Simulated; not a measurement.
# Si8Ho4, a composed functional: a self-consistent calculation at fixed positions

Program: an electronic-structure code (development build), plane waves with its own PAW datasets. The cell is disordered. It was generated, and needn't be a real material.

## Input

Lengths are in Å, energies in eV and positions fractional. Keys for the starting density, mixing and convergence are left out.

```yaml
crystal:
  lattice:
    - [5.199484, 1.171092, -0.437671]
    - [0.080188, 6.395416, -0.423754]
    - [-0.193904, -0.597066, 6.524879]
  atoms:
    - { symbol: Si, position: [0.893377, 0.095817, 0.04365] }
    - { symbol: Si, position: [0.897824, 0.014978, 0.537634] }
    - { symbol: Si, position: [0.696865, 0.822206, 0.984656] }
    - { symbol: Si, position: [0.168128, 0.28326, 0.969552] }
    - { symbol: Si, position: [0.90627, 0.301425, 0.352155] }
    - { symbol: Si, position: [0.631641, 0.678001, 0.259521] }
    - { symbol: Si, position: [0.316213, 0.969534, 0.103128] }
    - { symbol: Si, position: [0.502279, 0.277261, 0.220814] }
    - { symbol: Ho, position: [0.133855, 0.664215, 0.247131] }
    - { symbol: Ho, position: [0.572693, 0.431765, 0.87724] }
    - { symbol: Ho, position: [0.373712, 0.087963, 0.522371] }
    - { symbol: Ho, position: [0.996379, 0.594561, 0.686045] }
kpoints:
  mp_grid: { grid: [4, 3, 3], shift: [0.0, 0.5, 0.0] }
magnetization:
  spin_polarized: false
scf:
  occupations: { method: gaussian, width: 0.0249 }
  lower_state_search: "off"
hamiltonian:
  pseudopotentials: { kind: paw }
  xc:
    exchange: { pbe: { weight: 1.0, kappa: 0.792, mu: 0.113 } }
    correlation: { pbe: { weight: 1.0, beta: 0.078 } }
basis:
  ecutwfc: 420
```

## Result

- Free energy: -49620.7650 eV per cell, -4135.0637 eV per atom (its zero depends on the PAW datasets)
- Energy extrapolated to zero smearing: -49620.7382 eV per cell
- Valence electrons: 116
- k-points at the start of the run: 19
- Spin: not polarised

Electrons near each atom are the smooth valence density's integral over a sphere (radii in Å: Si 1.40, Ho 1.40). The spheres may overlap, only waves up to 11 Å⁻¹ are summed, and the values aren't ionic charges.

| Atom | Electrons |
|---|---|
| Si 1 | 4.12 |
| Si 2 | 3.34 |
| Si 3 | 3.95 |
| Si 4 | 3.89 |
| Si 5 | 3.82 |
| Si 6 | 3.68 |
| Si 7 | 4.11 |
| Si 8 | 3.93 |
| Ho 9 | 19.33 |
| Ho 10 | 19.29 |
| Ho 11 | 19.23 |
| Ho 12 | 19.15 |

Long-wave Fourier components of the smooth valence density, as its integral over the cell times exp(-iG·r), in electrons:

| h k l | d, Å | Re | Im |
|---|---|---|---|
| 0 0 1 | 6.443 | -5.07 | 4.48 |
| 0 1 0 | 6.175 | -19.7 | 4.15 |
| 1 0 0 | 5.172 | 2.49 | -13.2 |
| 0 1 -1 | 4.782 | -28.3 | 12.7 |
| 1 1 0 | 4.480 | -9.31 | 17.3 |
| 1 0 -1 | 4.239 | 7.33 | 19.3 |
| 0 1 1 | 4.192 | -7.23 | -11.6 |
| 1 1 -1 | 4.033 | 22.7 | 7.97 |
| 1 0 1 | 3.855 | -20.8 | 8.99 |
| 1 -1 0 | 3.594 | -17.2 | -34.7 |
| 1 1 1 | 3.404 | 32.1 | -8.45 |
| 0 0 2 | 3.222 | -7.57 | -1.26 |
| 1 -1 1 | 3.151 | 28.2 | 18.5 |
| 1 -1 -1 | 3.127 | 1.65 | 0.09 |

This state isn't known to be the ground state.
